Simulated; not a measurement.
# Re2Pb2Cl2O7, a composed functional: a self-consistent calculation at fixed positions

Program: an electronic-structure code (development build), plane waves with its own PAW datasets. The cell is a crystal's, with a point defect. It was generated, and needn't be a real material.

## Input

Lengths are in Å, energies in eV and positions fractional. Keys for the starting density, mixing and convergence are left out.

```yaml
crystal:
  lattice:
    - [5.774462, -0.07578, -0.095675]
    - [-0.12593, 9.675247, 0.043542]
    - [-0.075219, 0.0206, 4.587635]
  atoms:
    - { symbol: Re, position: [0.01615, 0.136651, 0.247407] }
    - { symbol: Re, position: [0.486407, 0.868788, 0.749415] }
    - { symbol: Pb, position: [0.510882, 0.322276, 0.723889] }
    - { symbol: Pb, position: [0.990095, 0.679437, 0.213147] }
    - { symbol: Cl, position: [0.499871, 0.539694, 0.16418] }
    - { symbol: Cl, position: [0.010277, 0.468194, 0.672092] }
    - { symbol: O, position: [0.002634, 0.958633, 0.142264] }
    - { symbol: O, position: [0.496192, 0.048803, 0.669591] }
    - { symbol: O, position: [0.250993, 0.770567, 0.64043] }
    - { symbol: O, position: [0.750977, 0.233239, 0.134215] }
    - { symbol: O, position: [0.763945, 0.775301, 0.652794] }
    - { symbol: O, position: [0.014293, 0.134681, 0.607478] }
    - { symbol: O, position: [0.490161, 0.866404, 0.14043] }
kpoints:
  mp_grid: { grid: [3, 2, 4], shift: [0.0, 0.0, 0.0] }
magnetization:
  spin_polarized: false
scf:
  occupations: { method: fermi_dirac, width: 0.0126 }
  lower_state_search: "off"
hamiltonian:
  pseudopotentials: { kind: paw }
  xc:
    exchange: { pbe: { weight: 1.0, kappa: 0.614, mu: 0.2549 } }
    correlation: pbe
total_charge: 2
basis:
  ecutwfc: 420
```

## Result

- Free energy: -51885.8315 eV per cell, -3991.2178 eV per atom (its zero depends on the PAW datasets)
- Energy extrapolated to zero smearing: -51885.8283 eV per cell
- Valence electrons: 112
- k-points at the start of the run: 14
- Spin: not polarised

Electrons near each atom are the smooth valence density's integral over a sphere (radii in Å: Re 1.40, Pb 1.40, Cl 1.28, O 0.95). The spheres may overlap, only waves up to 11 Å⁻¹ are summed, and the values aren't ionic charges.

| Atom | Electrons |
|---|---|
| Re 1 | 14.53 |
| Re 2 | 14.87 |
| Pb 3 | 11.61 |
| Pb 4 | 11.58 |
| Cl 5 | 6.04 |
| Cl 6 | 6.03 |
| O 7 | 5.55 |
| O 8 | 5.65 |
| O 9 | 5.74 |
| O 10 | 5.52 |
| O 11 | 5.49 |
| O 12 | 5.74 |
| O 13 | 5.59 |

Long-wave Fourier components of the smooth valence density, as its integral over the cell times exp(-iG·r), in electrons:

| h k l | d, Å | Re | Im |
|---|---|---|---|
| 0 1 0 | 9.672 | 15.7 | 5.71 |
| 1 0 0 | 5.771 | 0.26 | 3.48 |
| 1 -1 0 | 5.013 | -5.44 | 3.27 |
| 1 1 0 | 4.900 | 4.95 | -6.45 |
| 0 2 0 | 4.836 | -13.3 | 1.34 |
| 0 0 1 | 4.586 | -1.98 | 4.58 |
| 0 1 1 | 4.157 | -1.44 | 2.49 |
| 0 1 -1 | 4.130 | 0.12 | 1.17 |
| 1 -2 0 | 3.755 | -1.49 | 27.6 |
| 1 2 0 | 3.660 | -0.25 | -38.3 |
| 1 0 -1 | 3.649 | -6.09 | 33.1 |
| 1 0 1 | 3.534 | 1.23 | -24.7 |
| 1 -1 -1 | 3.440 | -1.66 | 12.5 |
| 1 1 -1 | 3.388 | 7.76 | 17.7 |

This state isn't known to be the ground state.
